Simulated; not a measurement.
# Y2Cl2O4H4, a composed functional: a self-consistent calculation at fixed positions

Program: an electronic-structure code (development build), plane waves with its own PAW datasets. The cell is a known structure type with other elements put in, at an estimated volume. It was generated, and needn't be a real material.

## Input

Lengths are in Å, energies in eV and positions fractional. Keys for the starting density, mixing and convergence are left out.

```yaml
crystal:
  lattice:
    - [6.107436, 0.0, 0.0]
    - [0.0, 3.712886, 0.0]
    - [-2.393048, 0.0, 6.20979]
  atoms:
    - { symbol: "Y", position: [0.3019, 0.25, 0.12583] }
    - { symbol: "Y", position: [0.6981, 0.75, 0.87417] }
    - { symbol: Cl, position: [0.2433, 0.75, 0.436] }
    - { symbol: Cl, position: [0.7567, 0.25, 0.564] }
    - { symbol: O, position: [0.0975, 0.75, 0.9151] }
    - { symbol: O, position: [0.9025, 0.25, 0.0849] }
    - { symbol: H, position: [0.1141, 0.75, 0.7757] }
    - { symbol: H, position: [0.8859, 0.25, 0.2243] }
    - { symbol: O, position: [0.5661, 0.75, 0.1631] }
    - { symbol: O, position: [0.4339, 0.25, 0.8369] }
    - { symbol: H, position: [0.6942, 0.75, 0.301] }
    - { symbol: H, position: [0.3058, 0.25, 0.699] }
kpoints:
  mp_grid: { grid: [3, 5, 3], shift: [0.5, 0.0, 0.0] }
magnetization:
  spin_polarized: false
scf:
  occupations: { method: methfessel_paxton, width: 0.0242 }
  lower_state_search: "off"
hamiltonian:
  pseudopotentials: { kind: paw }
  xc:
    exchange: { pbe: { weight: 1.0, kappa: 1.158, mu: 0.1937 } }
    correlation: pbe
basis:
  ecutwfc: 420
```

## Result

- Free energy: -12167.1810 eV per cell, -1013.9318 eV per atom (its zero depends on the PAW datasets)
- Energy extrapolated to zero smearing: -12167.1810 eV per cell
- Valence electrons: 64
- k-points at the start of the run: 15
- Spin: not polarised

Electrons near each atom are the smooth valence density's integral over a sphere (radii in Å: Y 1.40, Cl 1.28, O 0.95, H 0.66). The spheres may overlap, only waves up to 11 Å⁻¹ are summed, and the values aren't ionic charges.

| Atom | Electrons |
|---|---|
| Y 1 | 8.81 |
| Y 2 | 8.81 |
| Cl 3 | 6.26 |
| Cl 4 | 6.26 |
| O 5 | 5.89 |
| O 6 | 5.89 |
| H 7 | 1.05 |
| H 8 | 1.05 |
| O 9 | 5.89 |
| O 10 | 5.89 |
| H 11 | 1.05 |
| H 12 | 1.05 |

Long-wave Fourier components of the smooth valence density, as its integral over the cell times exp(-iG·r), in electrons:

| h k l | d, Å | Re | Im |
|---|---|---|---|
| 0 0 1 | 6.210 | 16.8 | 0.00 |
| 1 0 0 | 5.699 | -5.38 | 0.00 |
| 1 0 -1 | 5.241 | 4.77 | 0.00 |
| 1 0 1 | 3.603 | -4.31 | 0.00 |
| 1 0 -2 | 3.264 | 4.79 | 0.00 |
| 0 1 1 | 3.187 | -1.64 | 0.00 |
| 0 1 -1 | 3.187 | 1.64 | 0.00 |
| 1 1 0 | 3.111 | -1.56 | 0.00 |
| 1 -1 0 | 3.111 | 1.56 | 0.00 |
| 0 0 2 | 3.105 | 3.49 | 0.00 |
| 2 0 -1 | 3.037 | 3.52 | 0.00 |
| 1 1 -1 | 3.030 | -1.04 | 0.00 |
| 1 -1 -1 | 3.030 | 1.04 | 0.00 |
| 2 0 0 | 2.849 | -6.02 | 0.00 |

This state isn't known to be the ground state.
